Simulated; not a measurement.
# Ge6Gd2, a composed functional: a self-consistent calculation at fixed positions

Program: an electronic-structure code (development build), plane waves with its own PAW datasets. The cell is a known structure type with other elements put in, at an estimated volume. It was generated, and needn't be a real material.

## Input

Lengths are in Å, energies in eV and positions fractional. Keys for the starting density, mixing and convergence are left out.

```yaml
crystal:
  lattice:
    - [-3.967482, 0.0, 0.0]
    - [0.0, -4.011846, 0.0]
    - [0.0, 2.005923, 10.040775]
  atoms:
    - { symbol: Ge, position: [0.5, 0.905, 0.81] }
    - { symbol: Ge, position: [0.0, 0.265, 0.53] }
    - { symbol: Gd, position: [0.5, 0.775, 0.55] }
    - { symbol: Ge, position: [0.5, 0.155, 0.31] }
    - { symbol: Gd, position: [0.0, 0.0, 0.0] }
    - { symbol: Ge, position: [0.0, 0.632, 0.264] }
    - { symbol: Ge, position: [0.5, 0.54, 0.08] }
    - { symbol: Ge, position: [0.0, 0.394, 0.788] }
kpoints:
  mp_grid: { grid: [5, 5, 2], shift: [0.5, 0.0, 0.0] }
magnetization:
  spin_polarized: false
scf:
  occupations: { method: fermi_dirac }
  lower_state_search: "off"
hamiltonian:
  pseudopotentials: { kind: paw }
  xc: { exchange: { rpbe: 0.89, rpw86: 0.11 }, correlation: pbesol }
basis:
  ecutwfc: 420
```

## Result

- Free energy: -44566.5126 eV per cell, -5570.8141 eV per atom (its zero depends on the PAW datasets)
- Energy extrapolated to zero smearing: -44565.7847 eV per cell
- Valence electrons: 120
- k-points at the start of the run: 18
- Spin: not polarised

Electrons near each atom are the smooth valence density's integral over a sphere (radii in Å: Ge 1.40, Gd 1.40). The spheres may overlap, only waves up to 11 Å⁻¹ are summed, and the values aren't ionic charges.

| Atom | Electrons |
|---|---|
| Ge 1 | 13.02 |
| Ge 2 | 13.07 |
| Gd 3 | 16.07 |
| Ge 4 | 12.71 |
| Gd 5 | 16.07 |
| Ge 6 | 12.77 |
| Ge 7 | 12.96 |
| Ge 8 | 12.86 |

Long-wave Fourier components of the smooth valence density, as its integral over the cell times exp(-iG·r), in electrons:

| h k l | d, Å | Re | Im |
|---|---|---|---|
| 0 0 1 | 10.041 | 1.41 | 1.00 |
| 0 0 2 | 5.020 | 3.91 | 1.01 |
| 0 1 0 | 3.934 | 2.34 | 2.80 |
| 0 1 -1 | 3.934 | 2.34 | -2.80 |
| 1 0 1 | 3.690 | 5.53 | 3.08 |
| 1 0 -1 | 3.690 | 5.53 | -3.08 |
| 0 1 1 | 3.441 | 1.89 | 11.5 |
| 0 1 -2 | 3.441 | 1.89 | -11.5 |
| 0 0 3 | 3.347 | -7.38 | 6.81 |
| 1 0 2 | 3.113 | 1.90 | 3.88 |
| 1 0 -2 | 3.113 | 1.90 | -3.88 |
| 0 1 2 | 2.838 | 16.4 | 12.2 |
| 0 1 -3 | 2.838 | 16.4 | -12.2 |
| 1 1 0 | 2.794 | -10.1 | -17.7 |

This state isn't known to be the ground state.
